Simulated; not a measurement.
# Ru2F6, r2SCAN with spin-orbit coupling: a self-consistent calculation at fixed positions

Program: an electronic-structure code (development build), plane waves with its own PAW datasets. The cell is strained, with displaced atoms. It was generated, and needn't be a real material.

## Input

Lengths are in Å, energies in eV and positions fractional. Keys for the starting density, mixing and convergence are left out.

```yaml
crystal:
  lattice:
    - [-0.001996, -2.733918, 4.019653]
    - [2.275035, -1.64913, -4.067172]
    - [2.989098, 1.58408, 4.020247]
  atoms:
    - { symbol: Ru, position: [0.029443, 0.005761, 0.995273], spin: 2, spin_axis: [0.5689, 0.30149, 0.76515] }
    - { symbol: Ru, position: [0.532056, 0.472814, 0.478005], spin: 2, spin_axis: [0.5689, 0.30149, 0.76515] }
    - { symbol: F, position: [0.366642, 0.912728, 0.789562] }
    - { symbol: F, position: [0.093097, 0.270741, 0.759563] }
    - { symbol: F, position: [0.738716, 0.612896, 0.779746] }
    - { symbol: F, position: [0.634526, 0.120671, 0.238284] }
    - { symbol: F, position: [0.890167, 0.760443, 0.288276] }
    - { symbol: F, position: [0.24154, 0.385779, 0.248586] }
kpoints:
  mp_grid: { grid: [5, 5, 4], shift: [0.5, 0.0, 0.0] }
magnetization:
  noncollinear: true
  spin_orbit: true
scf:
  occupations: { method: fermi_dirac, width: 0.0117 }
hamiltonian:
  pseudopotentials: { kind: paw_fr }
  xc: r2scan
basis:
  ecutwfc: 500
```

## Result

- Free energy: -16621.1421 eV per cell, -2077.6428 eV per atom (its zero depends on the PAW datasets)
- Energy extrapolated to zero smearing: -16621.1421 eV per cell
- Valence electrons: 74
- k-points at the start of the run: 100
- Spin: spinor wavefunctions
- Total spin moment of the cell: about (1.1, 0.6, 1.5) μB

Electrons near each atom are the smooth valence density's integral over a sphere (radii in Å: Ru 1.40, F 0.96). The spheres may overlap, only waves up to 11 Å⁻¹ are summed, and the values aren't ionic charges. The spin moments are the program's own, under a smooth weight round each atom that overlaps its neighbours', so an atom can show some of a neighbour's spin and they needn't add up to the total.

| Atom | Electrons | Spin moment (x, y, z), μB |
|---|---|---|
| Ru 1 | 16.59 | 0.46, 0.24, 0.61 |
| Ru 2 | 16.00 | 0.35, 0.19, 0.46 |
| F 3 | 6.98 | 0.15, 0.08, 0.20 |
| F 4 | 6.75 | 0.05, 0.02, 0.06 |
| F 5 | 6.82 | 0.07, 0.04, 0.09 |
| F 6 | 6.92 | 0.14, 0.07, 0.18 |
| F 7 | 6.83 | 0.08, 0.04, 0.11 |
| F 8 | 6.83 | 0.07, 0.04, 0.10 |

Long-wave Fourier components of the smooth valence density, as its integral over the cell times exp(-iG·r), in electrons:

| h k l | d, Å | Re | Im |
|---|---|---|---|
| 0 0 1 | 4.426 | 2.19 | -1.41 |
| 0 1 0 | 4.087 | 0.06 | -3.46 |
| 1 -1 1 | 4.037 | -0.18 | 1.03 |
| 1 0 0 | 4.032 | 1.66 | 0.74 |
| 0 1 -1 | 3.616 | 25.3 | -0.47 |
| 1 -1 0 | 3.567 | 23.7 | -5.24 |
| 1 0 1 | 3.564 | 23.1 | -3.29 |
| 0 1 1 | 2.623 | 14.2 | 1.60 |
| 1 -1 2 | 2.615 | 17.4 | -1.03 |
| 1 0 -1 | 2.614 | 11.0 | -5.17 |
| 1 -2 1 | 2.471 | 2.79 | -4.82 |
| 1 1 0 | 2.468 | 2.60 | -2.02 |
| 2 -1 1 | 2.431 | -2.45 | -6.01 |
| 0 1 -2 | 2.263 | 4.45 | 1.52 |

This state isn't known to be the ground state.
